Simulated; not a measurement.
# Br2F8Rb2, a composed functional: a self-consistent calculation at fixed positions

Program: an electronic-structure code (development build), plane waves with its own PAW datasets. The cell is strained, with displaced atoms. It was generated, and needn't be a real material.

## Input

Lengths are in Å, energies in eV and positions fractional. Keys for the starting density, mixing and convergence are left out.

```yaml
crystal:
  lattice:
    - [-0.016324, 6.39729, 0.033763]
    - [6.414397, -0.016324, -0.011789]
    - [3.2097, 3.159944, -5.782761]
  atoms:
    - { symbol: Br, position: [0.497998, 0.999479, 0.996619] }
    - { symbol: Br, position: [0.998024, 0.492126, 0.00385] }
    - { symbol: F, position: [0.767766, 0.258785, 0.771901] }
    - { symbol: F, position: [0.264334, 0.470449, 0.763872] }
    - { symbol: F, position: [0.47321, 0.967247, 0.762622] }
    - { symbol: F, position: [0.966413, 0.764104, 0.764112] }
    - { symbol: F, position: [0.740801, 0.533851, 0.23098] }
    - { symbol: F, position: [0.235523, 0.737744, 0.225926] }
    - { symbol: F, position: [0.034219, 0.236467, 0.234357] }
    - { symbol: F, position: [0.539768, 0.024724, 0.230792] }
    - { symbol: Rb, position: [0.00672, 0.998988, 0.998225] }
    - { symbol: Rb, position: [0.501201, 0.504319, 0.996602] }
kpoints:
  mp_grid: { grid: [3, 3, 3], shift: [0.0, 0.0, 0.5] }
magnetization:
  spin_polarized: false
scf:
  occupations: { method: fermi_dirac, width: 0.0851 }
  lower_state_search: "off"
hamiltonian:
  pseudopotentials: { kind: paw }
  xc: { exchange: pbe, correlation: none }
basis:
  ecutwfc: 420
```

## Result

- Free energy: -18301.8329 eV per cell, -1525.1527 eV per atom (its zero depends on the PAW datasets)
- Energy extrapolated to zero smearing: -18301.8329 eV per cell
- Valence electrons: 88
- k-points at the start of the run: 14
- Spin: not polarised

Electrons near each atom are the smooth valence density's integral over a sphere (radii in Å: Br 1.40, F 0.96, Rb 1.40). The spheres may overlap, only waves up to 11 Å⁻¹ are summed, and the values aren't ionic charges.

| Atom | Electrons |
|---|---|
| Br 1 | 6.74 |
| Br 2 | 6.66 |
| F 3 | 6.66 |
| F 4 | 6.65 |
| F 5 | 6.67 |
| F 6 | 6.64 |
| F 7 | 6.66 |
| F 8 | 6.67 |
| F 9 | 6.67 |
| F 10 | 6.65 |
| Rb 11 | 7.52 |
| Rb 12 | 7.51 |

Long-wave Fourier components of the smooth valence density, as its integral over the cell times exp(-iG·r), in electrons:

| h k l | d, Å | Re | Im |
|---|---|---|---|
| 0 0 1 | 5.793 | 29.8 | 0.31 |
| 1 0 0 | 5.625 | 0.35 | 0.26 |
| 0 1 1 | 5.620 | 0.12 | 0.29 |
| 0 1 0 | 5.603 | 0.33 | 0.52 |
| 1 0 1 | 5.575 | 0.06 | -0.48 |
| 1 -1 0 | 4.541 | -14.5 | 1.02 |
| 1 1 1 | 4.518 | -14.2 | -0.33 |
| 1 -1 -1 | 3.591 | 1.46 | -0.23 |
| 1 1 0 | 3.571 | 1.29 | -0.35 |
| 1 -1 1 | 3.557 | 1.16 | 0.12 |
| 1 1 2 | 3.554 | 2.84 | -0.16 |
| 1 0 -1 | 3.322 | -0.04 | 0.35 |
| 0 1 2 | 3.314 | 0.90 | -0.29 |
| 0 1 -1 | 3.304 | -0.19 | -0.07 |

This state isn't known to be the ground state.
